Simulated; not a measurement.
# Ni3Sn3Gd3, a composed functional: a self-consistent calculation at fixed positions

Program: an electronic-structure code (development build), plane waves with its own PAW datasets. The cell is a crystal's, with a point defect. It was generated, and needn't be a real material.

## Input

Lengths are in Å, energies in eV and positions fractional. Keys for the starting density, mixing and convergence are left out.

```yaml
crystal:
  lattice:
    - [7.413591, -0.050581, -0.080743]
    - [-3.7506, 6.3827, 0.035224]
    - [-0.041453, -0.003052, 3.891871]
  symmetry: { detect: false, time_reversal: true }
  atoms:
    - { symbol: Ni, position: [0.670024, 0.333954, 0.485996], spin: 2.0 }
    - { symbol: Ni, position: [0.337611, 0.67057, 0.51231], spin: 2.0 }
    - { symbol: Sn, position: [0.264197, 0.003297, 0.497144] }
    - { symbol: Sn, position: [0.735445, 0.743839, 0.503544] }
    - { symbol: Sn, position: [0.998971, 0.250288, 0.509354] }
    - { symbol: Gd, position: [0.009877, 0.002028, 0.994525], spin: 7.0 }
    - { symbol: Gd, position: [0.601446, 0.01329, 0.000766], spin: 7.0 }
    - { symbol: Ni, position: [0.410205, 0.418609, 0.00964], spin: 2.0 }
    - { symbol: Gd, position: [0.002087, 0.593505, 0.985489], spin: 7.0 }
kpoints:
  mp_grid: { grid: [3, 3, 5], shift: [0.5, 0.5, 0.5] }
magnetization:
  spin_polarized: true
scf:
  occupations: { method: cold, width: 0.0824 }
  lower_state_search: "off"
hamiltonian:
  pseudopotentials: { kind: paw }
  xc:
    exchange: { pbe: { weight: 1.0, kappa: 0.455, mu: 0.1862 } }
    correlation: { pbe: 1.0 }
basis:
  ecutwfc: 420
```

## Result

- Free energy: -63267.5919 eV per cell, -7029.7324 eV per atom (its zero depends on the PAW datasets)
- Energy extrapolated to zero smearing: -63267.5906 eV per cell
- Valence electrons: 150
- k-points at the start of the run: 23
- Spin: collinear
- Total spin moment of the cell: about 7.2 μB

Electrons near each atom are the smooth valence density's integral over a sphere (radii in Å: Ni 1.38, Sn 1.40, Gd 1.40). The spheres may overlap, only waves up to 11 Å⁻¹ are summed, and the values aren't ionic charges. The spin moments are the program's own, from other spheres that don't overlap.

| Atom | Electrons | Spin moment, μB |
|---|---|---|
| Ni 1 | 17.48 | -0.03 |
| Ni 2 | 17.45 | -0.01 |
| Sn 3 | 12.53 | 0.00 |
| Sn 4 | 12.48 | 0.01 |
| Sn 5 | 12.52 | -0.02 |
| Gd 6 | 16.46 | 6.90 |
| Gd 7 | 15.80 | -6.93 |
| Ni 8 | 17.07 | 0.11 |
| Gd 9 | 15.78 | 6.95 |

Long-wave Fourier components of the smooth valence density, as its integral over the cell times exp(-iG·r), in electrons:

| h k l | d, Å | Re | Im |
|---|---|---|---|
| 1 -1 0 | 6.442 | 0.30 | 0.69 |
| 1 0 0 | 6.365 | -2.49 | -0.47 |
| 0 1 0 | 6.357 | -1.31 | -1.17 |
| 0 0 1 | 3.891 | -6.92 | 1.09 |
| 2 -1 0 | 3.706 | 13.1 | -8.19 |
| 1 -2 0 | 3.701 | 12.8 | 3.68 |
| 1 1 0 | 3.657 | 19.4 | 5.51 |
| 1 -1 -1 | 3.357 | 14.9 | 0.39 |
| 1 0 -1 | 3.349 | 7.24 | -4.89 |
| 0 1 -1 | 3.321 | 9.01 | -2.04 |
| 0 1 1 | 3.316 | 3.53 | -1.69 |
| 1 -1 1 | 3.305 | 10.7 | -1.57 |
| 1 0 1 | 3.292 | 9.70 | 0.58 |
| 2 -2 0 | 3.221 | 12.2 | 2.80 |

A later search on this cell and these settings reached a state 1.2 meV per atom lower, so the state above isn't the ground state.
